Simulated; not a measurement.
# Rh3ErB, PBE: a self-consistent calculation at fixed positions

Program: an electronic-structure code (development build), plane waves with its own PAW datasets. The cell is a known structure type with other elements put in, then strained and with its atoms displaced. It was generated, and needn't be a real material.

## Input

Lengths are in Å, energies in eV and positions fractional. Keys for the starting density, mixing and convergence are left out.

```yaml
crystal:
  lattice:
    - [4.023379, -0.11618, -0.050948]
    - [-0.11618, 4.036848, -0.061135]
    - [-0.050948, -0.061135, 4.085564]
  atoms:
    - { symbol: Rh, position: [0.992342, 0.477175, 0.512907] }
    - { symbol: Rh, position: [0.519355, 0.013336, 0.483816] }
    - { symbol: Rh, position: [0.504718, 0.510172, 0.991845] }
    - { symbol: Er, position: [0.01039, 0.989032, 0.014939] }
    - { symbol: B, position: [0.492173, 0.492385, 0.504991] }
kpoints:
  mp_grid: { grid: [5, 5, 5], shift: [0.5, 0.0, 0.5] }
magnetization:
  spin_polarized: false
scf:
  occupations: { method: fermi_dirac }
  lower_state_search: "off"
hamiltonian:
  pseudopotentials: { kind: paw }
  xc: pbe
basis:
  ecutwfc: 420
```

## Result

- Free energy: -31452.8470 eV per cell, -6290.5694 eV per atom (its zero depends on the PAW datasets)
- Energy extrapolated to zero smearing: -31452.5036 eV per cell
- Valence electrons: 76
- k-points at the start of the run: 63
- Spin: not polarised

Electrons near each atom are the smooth valence density's integral over a sphere (radii in Å: Rh 1.40, Er 1.40, B 1.15). The spheres may overlap, only waves up to 11 Å⁻¹ are summed, and the values aren't ionic charges.

| Atom | Electrons |
|---|---|
| Rh 1 | 16.74 |
| Rh 2 | 16.74 |
| Rh 3 | 16.69 |
| Er 4 | 20.30 |
| B 5 | 3.85 |

Long-wave Fourier components of the smooth valence density, as its integral over the cell times exp(-iG·r), in electrons:

| h k l | d, Å | Re | Im |
|---|---|---|---|
| 0 0 1 | 4.083 | 2.13 | -1.14 |
| 0 1 0 | 4.030 | 2.20 | -1.05 |
| 1 0 0 | 4.017 | 2.18 | 1.38 |
| 1 -1 0 | 2.932 | 5.05 | -0.17 |
| 0 1 -1 | 2.914 | 4.90 | 7.91 |
| 1 0 -1 | 2.902 | 4.94 | -2.28 |
| 1 0 1 | 2.826 | 4.84 | -2.29 |
| 0 1 1 | 2.825 | 4.99 | 0.26 |
| 1 1 0 | 2.766 | 5.29 | -0.61 |
| 1 -1 1 | 2.385 | 36.2 | -2.90 |
| 1 -1 -1 | 2.378 | 36.5 | -1.95 |
| 1 1 -1 | 2.333 | 35.0 | -0.45 |
| 1 1 1 | 2.249 | 34.2 | -1.37 |
| 0 0 2 | 2.042 | 31.1 | -0.99 |

This state isn't known to be the ground state.
